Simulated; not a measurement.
# Re8B8, a composed functional: a self-consistent calculation at fixed positions

Program: an electronic-structure code (development build), plane waves with its own PAW datasets. The cell is strained, with displaced atoms. It was generated, and needn't be a real material.

## Input

Lengths are in Å, energies in eV and positions fractional. Keys for the starting density, mixing and convergence are left out.

```yaml
crystal:
  lattice:
    - [-0.003864, -0.019325, 4.251489]
    - [5.575617, -5.431914, 2.145224]
    - [5.352729, 5.205162, -2.154961]
  atoms:
    - { symbol: Re, position: [0.935603, 0.643603, 0.377522] }
    - { symbol: Re, position: [0.63419, 0.13933, 0.614317] }
    - { symbol: Re, position: [0.731153, 0.893517, 0.111996] }
    - { symbol: Re, position: [0.606116, 0.384196, 0.894652] }
    - { symbol: Re, position: [0.042822, 0.371635, 0.639133] }
    - { symbol: Re, position: [0.358097, 0.633126, 0.133837] }
    - { symbol: Re, position: [0.255348, 0.100593, 0.890335] }
    - { symbol: Re, position: [0.382193, 0.877667, 0.381193] }
    - { symbol: B, position: [0.606101, 0.564188, 0.460119] }
    - { symbol: B, position: [0.086962, 0.086012, 0.568834] }
    - { symbol: B, position: [0.228069, 0.903167, 0.062614] }
    - { symbol: B, position: [0.121497, 0.41558, 0.939605] }
    - { symbol: B, position: [0.452798, 0.437939, 0.568389] }
    - { symbol: B, position: [0.884803, 0.544994, 0.089366] }
    - { symbol: B, position: [0.749671, 0.094041, 0.938857] }
    - { symbol: B, position: [0.83395, 0.923423, 0.45206] }
kpoints:
  mp_grid: { grid: [5, 3, 3], shift: [0.0, 0.5, 0.5] }
magnetization:
  spin_polarized: false
scf:
  occupations: { method: fermi_dirac }
  lower_state_search: "off"
hamiltonian:
  pseudopotentials: { kind: paw }
  xc: { exchange: { b88: 0.89, pbe: 0.11 }, correlation: lda }
basis:
  ecutwfc: 420
```

## Result

- Free energy: -89189.2123 eV per cell, -5574.3258 eV per atom (its zero depends on the PAW datasets)
- Energy extrapolated to zero smearing: -89189.0417 eV per cell
- Valence electrons: 144
- k-points at the start of the run: 23
- Spin: not polarised

Electrons near each atom are the smooth valence density's integral over a sphere (radii in Å: Re 1.40, B 1.15). The spheres may overlap, only waves up to 11 Å⁻¹ are summed, and the values aren't ionic charges.

| Atom | Electrons |
|---|---|
| Re 1 | 13.99 |
| Re 2 | 13.89 |
| Re 3 | 13.94 |
| Re 4 | 13.85 |
| Re 5 | 13.89 |
| Re 6 | 13.82 |
| Re 7 | 13.96 |
| Re 8 | 13.87 |
| B 9 | 3.29 |
| B 10 | 3.13 |
| B 11 | 3.28 |
| B 12 | 3.10 |
| B 13 | 3.10 |
| B 14 | 3.02 |
| B 15 | 3.19 |
| B 16 | 3.21 |

Long-wave Fourier components of the smooth valence density, as its integral over the cell times exp(-iG·r), in electrons:

| h k l | d, Å | Re | Im |
|---|---|---|---|
| 0 1 0 | 7.776 | 2.32 | 0.65 |
| 0 0 1 | 7.455 | 1.65 | -0.91 |
| 0 1 1 | 5.460 | 51.0 | -2.27 |
| 0 1 -1 | 5.305 | -48.7 | 0.10 |
| 1 0 -1 | 3.965 | -10.7 | -5.71 |
| 1 1 0 | 3.959 | -8.15 | -0.56 |
| 1 1 -1 | 3.959 | 9.76 | -1.16 |
| 1 0 0 | 3.934 | -9.05 | 1.71 |
| 0 2 0 | 3.888 | 9.72 | 1.17 |
| 0 0 2 | 3.727 | 15.6 | -1.39 |
| 0 2 1 | 3.489 | 4.43 | 4.14 |
| 0 2 -1 | 3.407 | 7.89 | 1.01 |
| 0 1 2 | 3.400 | 0.85 | -0.10 |
| 0 1 -2 | 3.324 | 6.90 | -3.08 |

This state isn't known to be the ground state.
